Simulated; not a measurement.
# YOs2B2, PBEsol: a self-consistent calculation at fixed positions

Program: an electronic-structure code (development build), plane waves with its own PAW datasets. The cell is a known structure type with other elements put in, then strained and with its atoms displaced. It was generated, and needn't be a real material.

## Input

Lengths are in Å, energies in eV and positions fractional. Keys for the starting density, mixing and convergence are left out.

```yaml
crystal:
  lattice:
    - [0.010587, 3.810362, -0.003192]
    - [3.894982, 0.010587, 0.024752]
    - [1.923783, 1.914214, -4.50648]
  atoms:
    - { symbol: "Y", position: [0.030243, 0.962865, 0.002937] }
    - { symbol: Os, position: [0.749128, 0.270985, 0.481352] }
    - { symbol: Os, position: [0.250026, 0.682413, 0.568565] }
    - { symbol: B, position: [0.355699, 0.349572, 0.247523] }
    - { symbol: B, position: [0.567481, 0.669416, 0.780098] }
kpoints:
  mp_grid: { grid: [5, 5, 4], shift: [0.5, 0.0, 0.0] }
magnetization:
  spin_polarized: false
scf:
  occupations: { method: methfessel_paxton, width: 0.0275 }
  lower_state_search: "off"
hamiltonian:
  pseudopotentials: { kind: paw }
  xc: pbesol
basis:
  ecutwfc: 420
```

## Result

- Free energy: -26602.2534 eV per cell, -5320.4507 eV per atom (its zero depends on the PAW datasets)
- Energy extrapolated to zero smearing: -26602.2534 eV per cell
- Valence electrons: 49
- k-points at the start of the run: 51
- Spin: not polarised

Electrons near each atom are the smooth valence density's integral over a sphere (radii in Å: Y 1.40, Os 1.40, B 1.15). The spheres may overlap, only waves up to 11 Å⁻¹ are summed, and the values aren't ionic charges.

| Atom | Electrons |
|---|---|
| Y 1 | 9.20 |
| Os 2 | 15.25 |
| Os 3 | 15.36 |
| B 4 | 2.86 |
| B 5 | 3.20 |

Long-wave Fourier components of the smooth valence density, as its integral over the cell times exp(-iG·r), in electrons:

| h k l | d, Å | Re | Im |
|---|---|---|---|
| 0 0 1 | 4.517 | -15.3 | 3.56 |
| 0 1 0 | 3.593 | -1.49 | 0.76 |
| 0 1 1 | 3.560 | 3.16 | 1.82 |
| 1 0 1 | 3.513 | 9.58 | -2.59 |
| 1 0 0 | 3.509 | 3.52 | -1.86 |
| 1 1 1 | 2.731 | -9.40 | 0.51 |
| 1 -1 0 | 2.716 | -9.17 | 1.07 |
| 0 1 -1 | 2.397 | 12.1 | 3.19 |
| 0 1 2 | 2.368 | 7.85 | -0.01 |
| 1 0 2 | 2.365 | -1.92 | 1.43 |
| 1 0 -1 | 2.361 | 1.03 | -0.84 |
| 1 1 0 | 2.345 | 16.3 | 1.98 |
| 1 -1 1 | 2.338 | 13.7 | -5.06 |
| 1 1 2 | 2.329 | 16.6 | -2.07 |

This state isn't known to be the ground state.
